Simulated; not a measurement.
# Y2CrO2Br2, r2SCAN: a self-consistent calculation at fixed positions

Program: an electronic-structure code (development build), plane waves with its own PAW datasets. The cell is a known structure type with other elements put in, at an estimated volume. It was generated, and needn't be a real material.

## Input

Lengths are in Å, energies in eV and positions fractional. Keys for the starting density, mixing and convergence are left out.

```yaml
crystal:
  lattice:
    - [0.0, 3.94004804, 0.0]
    - [3.94004804, 0.0, 0.0]
    - [1.97002402, 1.97002402, -8.45861438]
  atoms:
    - { symbol: "Y", position: [0.395, 0.395, 0.21] }
    - { symbol: "Y", position: [0.605, 0.605, 0.79] }
    - { symbol: Cr, position: [0.0, 0.0, 0.0] }
    - { symbol: O, position: [0.5, 0.0, 0.0] }
    - { symbol: O, position: [0.0, 0.5, 0.0] }
    - { symbol: Br, position: [0.147, 0.147, 0.706] }
    - { symbol: Br, position: [0.853, 0.853, 0.294] }
kpoints:
  mp_grid: { grid: [5, 5, 2], shift: [0.0, 0.0, 0.0] }
magnetization:
  spin_polarized: true
scf:
  occupations: { method: fermi_dirac, width: 0.1177 }
hamiltonian:
  pseudopotentials: { kind: paw }
  xc: r2scan
basis:
  ecutwfc: 500
```

## Result

- Free energy: -17832.0875 eV per cell, -2547.4411 eV per atom (its zero depends on the PAW datasets)
- Energy extrapolated to zero smearing: -17832.0147 eV per cell
- Valence electrons: 62
- k-points at the start of the run: 18
- Spin: collinear
- Total spin moment of the cell: about 2.6 μB

Electrons near each atom are the smooth valence density's integral over a sphere (radii in Å: Y 1.40, Cr 1.40, O 0.95, Br 1.40). The spheres may overlap, only waves up to 11 Å⁻¹ are summed, and the values aren't ionic charges. The spin moments are the program's own, from other spheres that don't overlap.

| Atom | Electrons | Spin moment, μB |
|---|---|---|
| Y 1 | 8.87 | -0.20 |
| Y 2 | 8.87 | -0.20 |
| Cr 3 | 14.13 | 2.72 |
| O 4 | 5.75 | 0.04 |
| O 5 | 5.75 | 0.04 |
| Br 6 | 6.32 | 0.01 |
| Br 7 | 6.32 | 0.01 |

Long-wave Fourier components of the smooth valence density, as its integral over the cell times exp(-iG·r), in electrons:

| h k l | d, Å | Re | Im |
|---|---|---|---|
| 0 0 1 | 8.459 | 26.3 | 0.00 |
| 0 0 2 | 4.229 | 1.72 | 0.00 |
| 0 1 0 | 3.837 | 5.14 | 0.00 |
| 0 1 1 | 3.837 | 5.14 | 0.00 |
| 1 0 0 | 3.837 | 5.14 | 0.00 |
| 1 0 1 | 3.837 | 5.14 | 0.00 |
| 0 1 2 | 3.230 | 8.24 | 0.00 |
| 0 1 -1 | 3.230 | 8.24 | 0.00 |
| 1 0 2 | 3.230 | 8.24 | 0.00 |
| 1 0 -1 | 3.230 | 8.24 | 0.00 |
| 0 0 3 | 2.820 | 14.5 | 0.00 |
| 1 1 1 | 2.786 | 14.9 | 0.00 |
| 1 -1 0 | 2.786 | 14.9 | 0.00 |
| 1 1 0 | 2.646 | 1.46 | 0.00 |

This state isn't known to be the ground state.
